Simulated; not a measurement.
# GaAg, RPBE: a self-consistent calculation at fixed positions

Program: an electronic-structure code (development build), plane waves with its own PAW datasets. The cell matches entry 1509342 of the Crystallography Open Database, at 1.030 times its volume per atom.

## Input

Lengths are in Å, energies in eV and positions fractional. Keys for the starting density, mixing and convergence are left out.

```yaml
crystal:
  lattice:
    - [3.20254, 0.0, 0.0]
    - [0.0, 3.20254, 0.0]
    - [0.0, 0.0, 3.20254]
  atoms:
    - { symbol: Ga, position: [0.5, 0.5, 0.5] }
    - { symbol: Ag, position: [0.0, 0.0, 0.0] }
kpoints:
  mp_grid: { grid: [6, 6, 6], shift: [0.5, 0.5, 0.5] }
magnetization:
  spin_polarized: false
scf:
  occupations: { method: methfessel_paxton, width: 0.074 }
  lower_state_search: "off"
hamiltonian:
  pseudopotentials: { kind: paw }
  xc: rpbe
basis:
  ecutwfc: 420
```

## Result

- Free energy: -11386.8726 eV per cell, -5693.4363 eV per atom (its zero depends on the PAW datasets)
- Energy extrapolated to zero smearing: -11386.8726 eV per cell
- Valence electrons: 32
- k-points at the start of the run: 10
- Spin: not polarised

Electrons near each atom are the smooth valence density's integral over a sphere (radii in Å: Ga 1.40, Ag 1.40). The spheres may overlap, only waves up to 11 Å⁻¹ are summed, and the values aren't ionic charges.

| Atom | Electrons |
|---|---|
| Ga 1 | 12.03 |
| Ag 2 | 18.17 |

Long-wave Fourier components of the smooth valence density, as its integral over the cell times exp(-iG·r), in electrons:

| h k l | d, Å | Re | Im |
|---|---|---|---|
| 0 0 1 | 3.203 | 3.81 | 0.00 |
| 0 1 0 | 3.203 | 3.81 | 0.00 |
| 1 0 0 | 3.203 | 3.81 | 0.00 |
| 0 1 1 | 2.264 | 17.3 | 0.00 |
| 0 1 -1 | 2.264 | 17.3 | 0.00 |
| 1 0 1 | 2.264 | 17.3 | 0.00 |
| 1 0 -1 | 2.264 | 17.3 | 0.00 |
| 1 1 0 | 2.264 | 17.3 | 0.00 |
| 1 -1 0 | 2.264 | 17.3 | 0.00 |
| 1 1 1 | 1.849 | 0.94 | 0.00 |
| 1 1 -1 | 1.849 | 0.94 | 0.00 |
| 1 -1 1 | 1.849 | 0.94 | 0.00 |
| 1 -1 -1 | 1.849 | 0.94 | 0.00 |
| 0 0 2 | 1.601 | 11.5 | 0.00 |

This state isn't known to be the ground state.
